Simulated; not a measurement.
# O2Bi2I2, PBE: a self-consistent calculation at fixed positions

Program: an electronic-structure code (development build), plane waves with its own PAW datasets. The cell is a crystal's, with a point defect. It was generated, and needn't be a real material.

## Input

Lengths are in Å, energies in eV and positions fractional. Keys for the starting density, mixing and convergence are left out.

```yaml
crystal:
  lattice:
    - [3.904801, -0.031387, -0.005231]
    - [-0.031387, 3.913629, -0.026172]
    - [-0.011923, -0.059654, 9.033]
  atoms:
    - { symbol: O, position: [0.020084, 0.527826, 0.123601] }
    - { symbol: Bi, position: [0.477118, 0.979156, 0.881734] }
    - { symbol: O, position: [0.988682, 0.997198, 0.991874] }
    - { symbol: Bi, position: [0.507218, 0.505598, 0.016614] }
    - { symbol: I, position: [0.966275, 0.525392, 0.681328] }
    - { symbol: I, position: [0.48534, 0.995377, 0.351177] }
kpoints:
  mp_grid: { grid: [5, 5, 2], shift: [0.0, 0.5, 0.5] }
magnetization:
  spin_polarized: false
scf:
  occupations: { method: fermi_dirac }
  lower_state_search: "off"
hamiltonian:
  pseudopotentials: { kind: paw }
  xc: pbe
basis:
  ecutwfc: 420
```

## Result

- Free energy: -40940.9440 eV per cell, -6823.4907 eV per atom (its zero depends on the PAW datasets)
- Energy extrapolated to zero smearing: -40940.8371 eV per cell
- Valence electrons: 76
- k-points at the start of the run: 25
- Spin: not polarised

Electrons near each atom are the smooth valence density's integral over a sphere (radii in Å: O 0.95, Bi 1.40, I 1.40). The spheres may overlap, only waves up to 11 Å⁻¹ are summed, and the values aren't ionic charges.

| Atom | Electrons |
|---|---|
| O 1 | 5.52 |
| Bi 2 | 13.60 |
| O 3 | 5.62 |
| Bi 4 | 13.48 |
| I 5 | 15.11 |
| I 6 | 14.92 |

Long-wave Fourier components of the smooth valence density, as its integral over the cell times exp(-iG·r), in electrons:

| h k l | d, Å | Re | Im |
|---|---|---|---|
| 0 0 1 | 9.032 | 17.6 | 5.66 |
| 0 0 2 | 4.516 | 4.32 | 6.44 |
| 0 1 0 | 3.913 | 0.20 | 4.89 |
| 1 0 0 | 3.904 | -9.65 | 0.21 |
| 0 1 -1 | 3.608 | -1.37 | 9.88 |
| 1 0 -1 | 3.588 | -2.91 | -12.1 |
| 1 0 1 | 3.580 | -8.06 | 9.99 |
| 0 1 1 | 3.573 | -4.58 | -7.99 |
| 0 0 3 | 3.011 | 23.3 | -4.73 |
| 0 1 -2 | 2.977 | 0.22 | -31.7 |
| 1 0 -2 | 2.958 | -10.3 | 26.4 |
| 1 0 2 | 2.950 | -4.20 | -27.4 |
| 0 1 2 | 2.938 | 1.66 | 30.0 |
| 1 -1 0 | 2.786 | -18.2 | -4.14 |

This state isn't known to be the ground state.
